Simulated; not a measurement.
# Ni3Re3P3, a composed functional: a self-consistent calculation at fixed positions

Program: an electronic-structure code (development build), plane waves with its own PAW datasets. The cell is a known structure type with other elements put in, at an estimated volume. It was generated, and needn't be a real material.

## Input

Lengths are in Å, energies in eV and positions fractional. Keys for the starting density, mixing and convergence are left out.

```yaml
crystal:
  lattice:
    - [2.946496, 5.103476, 0.0]
    - [-2.946496, 5.103476, 0.0]
    - [0.0, 0.0, 3.724218]
  atoms:
    - { symbol: Ni, position: [0.25034, 0.74966, 0.0] }
    - { symbol: Ni, position: [0.74966, 0.0, 0.0] }
    - { symbol: Ni, position: [0.0, 0.25034, 0.0] }
    - { symbol: Re, position: [0.58647, 0.41353, 0.5] }
    - { symbol: Re, position: [0.41353, 0.0, 0.5] }
    - { symbol: Re, position: [0.0, 0.58647, 0.5] }
    - { symbol: P, position: [0.33333, 0.33334, 0.0] }
    - { symbol: P, position: [0.66667, 0.66666, 0.0] }
    - { symbol: P, position: [0.0, 0.0, 0.5] }
kpoints:
  mp_grid: { grid: [4, 4, 5], shift: [0.0, 0.0, 0.0] }
magnetization:
  spin_polarized: false
scf:
  occupations: { method: fermi_dirac }
  lower_state_search: "off"
hamiltonian:
  pseudopotentials: { kind: paw }
  xc: { exchange: { b88: 0.12, slater: 0.88 }, correlation: pbe }
basis:
  ecutwfc: 420
```

## Result

- Free energy: -51121.6419 eV per cell, -5680.1824 eV per atom (its zero depends on the PAW datasets)
- Energy extrapolated to zero smearing: -51121.5544 eV per cell
- Valence electrons: 114
- k-points at the start of the run: 12
- Spin: not polarised

Electrons near each atom are the smooth valence density's integral over a sphere (radii in Å: Ni 1.38, Re 1.40, P 1.39). The spheres may overlap, only waves up to 11 Å⁻¹ are summed, and the values aren't ionic charges.

| Atom | Electrons |
|---|---|
| Ni 1 | 18.31 |
| Ni 2 | 18.31 |
| Ni 3 | 18.31 |
| Re 4 | 13.75 |
| Re 5 | 13.75 |
| Re 6 | 13.75 |
| P 7 | 5.35 |
| P 8 | 5.35 |
| P 9 | 5.31 |

Long-wave Fourier components of the smooth valence density, as its integral over the cell times exp(-iG·r), in electrons:

| h k l | d, Å | Re | Im |
|---|---|---|---|
| 0 1 0 | 5.104 | 7.59 | 0.00 |
| 1 0 0 | 5.104 | 7.59 | 0.00 |
| 1 1 0 | 5.104 | 7.59 | 0.00 |
| 0 0 1 | 3.724 | 17.1 | 0.00 |
| 0 1 1 | 3.008 | 15.9 | 0.00 |
| 0 1 -1 | 3.008 | 15.9 | 0.00 |
| 1 0 1 | 3.008 | 15.9 | 0.00 |
| 1 0 -1 | 3.008 | 15.9 | 0.00 |
| 1 1 1 | 3.008 | 15.9 | 0.00 |
| 1 1 -1 | 3.008 | 15.9 | 0.00 |
| 1 2 0 | 2.946 | -18.7 | 11.6 |
| 1 -1 0 | 2.946 | -18.7 | 11.6 |
| 2 1 0 | 2.946 | -18.7 | -11.6 |
| 0 2 0 | 2.552 | 0.52 | 0.00 |

This state isn't known to be the ground state.
